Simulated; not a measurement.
# Ni3Se4, r2SCAN: a self-consistent calculation at fixed positions

Program: an electronic-structure code (development build), plane waves with its own PAW datasets. The cell is strained, with displaced atoms. It was generated, and needn't be a real material.

## Input

Lengths are in Å, energies in eV and positions fractional. Keys for the starting density, mixing and convergence are left out.

```yaml
crystal:
  lattice:
    - [0.036427, 3.716045, 0.132348]
    - [6.343452, 0.062065, 0.135069]
    - [-3.262851, 1.636692, -5.268394]
  atoms:
    - { symbol: Ni, position: [0.010262, 0.013425, 0.021275] }
    - { symbol: Ni, position: [0.220555, 0.769736, 0.475622] }
    - { symbol: Ni, position: [0.710351, 0.265365, 0.507585] }
    - { symbol: Se, position: [0.177943, 0.185073, 0.775272] }
    - { symbol: Se, position: [0.835416, 0.722626, 0.225603] }
    - { symbol: Se, position: [0.654765, 0.693279, 0.703523] }
    - { symbol: Se, position: [0.346805, 0.240371, 0.195952] }
kpoints:
  mp_grid: { grid: [5, 4, 4], shift: [0.5, 0.5, 0.0] }
magnetization:
  spin_polarized: false
scf:
  occupations: { method: fermi_dirac }
  lower_state_search: "off"
hamiltonian:
  pseudopotentials: { kind: paw }
  xc: r2scan
basis:
  ecutwfc: 500
```

## Result

- Free energy: -39448.2742 eV per cell, -5635.4677 eV per atom (its zero depends on the PAW datasets)
- Energy extrapolated to zero smearing: -39448.1958 eV per cell
- Valence electrons: 118
- k-points at the start of the run: 40
- Spin: not polarised

Electrons near each atom are the smooth valence density's integral over a sphere (radii in Å: Ni 1.38, Se 1.40). The spheres may overlap, only waves up to 11 Å⁻¹ are summed, and the values aren't ionic charges.

| Atom | Electrons |
|---|---|
| Ni 1 | 18.15 |
| Ni 2 | 17.81 |
| Ni 3 | 17.45 |
| Se 4 | 15.06 |
| Se 5 | 14.96 |
| Se 6 | 15.06 |
| Se 7 | 15.44 |

Long-wave Fourier components of the smooth valence density, as its integral over the cell times exp(-iG·r), in electrons:

| h k l | d, Å | Re | Im |
|---|---|---|---|
| 0 1 -1 | 5.529 | 14.2 | -9.31 |
| 0 1 0 | 5.332 | 15.8 | -1.35 |
| 0 0 1 | 5.254 | -11.2 | -3.68 |
| 1 0 0 | 3.578 | 11.4 | -1.54 |
| 1 0 1 | 3.421 | 15.6 | -10.4 |
| 1 1 0 | 3.225 | 7.66 | -7.07 |
| 1 -1 1 | 3.177 | 25.7 | 9.39 |
| 0 2 -1 | 3.169 | 26.4 | -13.5 |
| 0 1 -2 | 3.120 | 14.4 | -3.19 |
| 0 1 1 | 3.014 | 17.8 | -7.83 |
| 1 1 -1 | 2.856 | -41.6 | -3.64 |
| 1 -1 0 | 2.768 | 24.5 | -18.3 |
| 0 2 -2 | 2.764 | 22.5 | 15.1 |
| 1 -1 2 | 2.671 | -46.0 | -14.7 |

This state isn't known to be the ground state.
